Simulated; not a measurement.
# O4, r2SCAN: a self-consistent calculation at fixed positions

Program: an electronic-structure code (development build), plane waves with its own PAW datasets. The cell is a known structure type with other elements put in, at an estimated volume, with no exact symmetry. It was generated, and needn't be a real material.

## Input

Lengths are in Å, energies in eV and positions fractional. Keys for the starting density, mixing and convergence are left out.

```yaml
crystal:
  lattice:
    - [-1.1340337, 1.15727691, 3.59504478]
    - [2.44527814, 0.01906384, 2.44941249]
    - [0.03256952, 2.38764237, -0.01350668]
  atoms:
    - { symbol: O, position: [0.040495, 0.040002, 0.97519] }
    - { symbol: O, position: [0.012073, 0.546946, 0.523669] }
    - { symbol: O, position: [0.519818, 0.239365, 0.761352] }
    - { symbol: O, position: [0.529487, 0.680967, 0.235178] }
kpoints:
  mp_grid: { grid: [5, 6, 8], shift: [0.0, 0.5, 0.5] }
magnetization:
  spin_polarized: false
scf:
  occupations: { method: fermi_dirac }
  lower_state_search: "off"
hamiltonian:
  pseudopotentials: { kind: paw }
  xc: r2scan
basis:
  ecutwfc: 500
```

## Result

- Free energy: -2252.3489 eV per cell, -563.0872 eV per atom (its zero depends on the PAW datasets)
- Energy extrapolated to zero smearing: -2252.2956 eV per cell
- Valence electrons: 24
- k-points at the start of the run: 120
- Spin: not polarised

Electrons near each atom are the smooth valence density's integral over a sphere (radii in Å: O 0.95). The spheres may overlap, only waves up to 11 Å⁻¹ are summed, and the values aren't ionic charges.

| Atom | Electrons |
|---|---|
| O 1 | 5.20 |
| O 2 | 5.20 |
| O 3 | 5.21 |
| O 4 | 5.20 |

Long-wave Fourier components of the smooth valence density, as its integral over the cell times exp(-iG·r), in electrons:

| h k l | d, Å | Re | Im |
|---|---|---|---|
| 1 0 0 | 3.358 | -0.02 | -0.09 |
| 1 1 0 | 3.079 | 1.04 | -0.38 |
| 0 1 0 | 3.074 | -1.42 | -0.22 |
| 0 0 1 | 2.269 | 0.53 | 1.00 |
| 1 0 1 | 2.230 | -0.26 | 0.43 |
| 1 1 1 | 1.975 | -0.39 | -2.91 |
| 0 1 -1 | 1.955 | -0.05 | -2.79 |
| 2 1 0 | 1.881 | -1.11 | -0.64 |
| 1 -1 0 | 1.878 | 1.09 | -1.01 |
| 1 2 0 | 1.730 | 7.58 | -1.53 |
| 0 1 1 | 1.719 | 8.51 | -0.06 |
| 1 1 -1 | 1.707 | 8.39 | -1.49 |
| 2 1 1 | 1.687 | 7.95 | -2.69 |
| 2 0 0 | 1.679 | 8.22 | -2.72 |

This state isn't known to be the ground state.
